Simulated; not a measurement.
# MgCl, BLYP: a self-consistent calculation at fixed positions

Program: an electronic-structure code (development build), plane waves with its own PAW datasets. The cell is a known structure type with other elements put in, at an estimated volume. It was generated, and needn't be a real material.

## Input

Lengths are in Å, energies in eV and positions fractional. Keys for the starting density, mixing and convergence are left out.

```yaml
crystal:
  lattice:
    - [3.500763, 0.0, 0.0]
    - [0.0, 3.500763, 0.0]
    - [0.0, 0.0, 3.500763]
  atoms:
    - { symbol: Mg, position: [0.0, 0.0, 0.0] }
    - { symbol: Cl, position: [0.5, 0.5, 0.5] }
kpoints:
  mp_grid: { grid: [5, 5, 5], shift: [0.0, 0.0, 0.0] }
magnetization:
  spin_polarized: false
scf:
  occupations: { method: gaussian, width: 0.0905 }
  lower_state_search: "off"
hamiltonian:
  pseudopotentials: { kind: paw }
  xc: blyp
basis:
  ecutwfc: 420
```

## Result

- Free energy: -3012.6860 eV per cell, -1506.3430 eV per atom (its zero depends on the PAW datasets)
- Energy extrapolated to zero smearing: -3012.6854 eV per cell
- Valence electrons: 17
- k-points at the start of the run: 10
- Spin: not polarised

Electrons near each atom are the smooth valence density's integral over a sphere (radii in Å: Mg 1.40, Cl 1.28). The spheres may overlap, only waves up to 11 Å⁻¹ are summed, and the values aren't ionic charges.

| Atom | Electrons |
|---|---|
| Mg 1 | 8.71 |
| Cl 2 | 6.21 |

Long-wave Fourier components of the smooth valence density, as its integral over the cell times exp(-iG·r), in electrons:

| h k l | d, Å | Re | Im |
|---|---|---|---|
| 0 0 1 | 3.501 | 3.25 | 0.00 |
| 0 1 0 | 3.501 | 3.25 | 0.00 |
| 1 0 0 | 3.501 | 3.25 | 0.00 |
| 0 1 1 | 2.475 | 9.00 | 0.00 |
| 0 1 -1 | 2.475 | 9.00 | 0.00 |
| 1 0 1 | 2.475 | 9.00 | 0.00 |
| 1 0 -1 | 2.475 | 9.00 | 0.00 |
| 1 1 0 | 2.475 | 9.00 | 0.00 |
| 1 -1 0 | 2.475 | 9.00 | 0.00 |
| 1 1 1 | 2.021 | 4.39 | 0.00 |
| 1 1 -1 | 2.021 | 4.39 | 0.00 |
| 1 -1 1 | 2.021 | 4.39 | 0.00 |
| 1 -1 -1 | 2.021 | 4.39 | 0.00 |
| 0 0 2 | 1.750 | 6.01 | 0.00 |

This state isn't known to be the ground state.
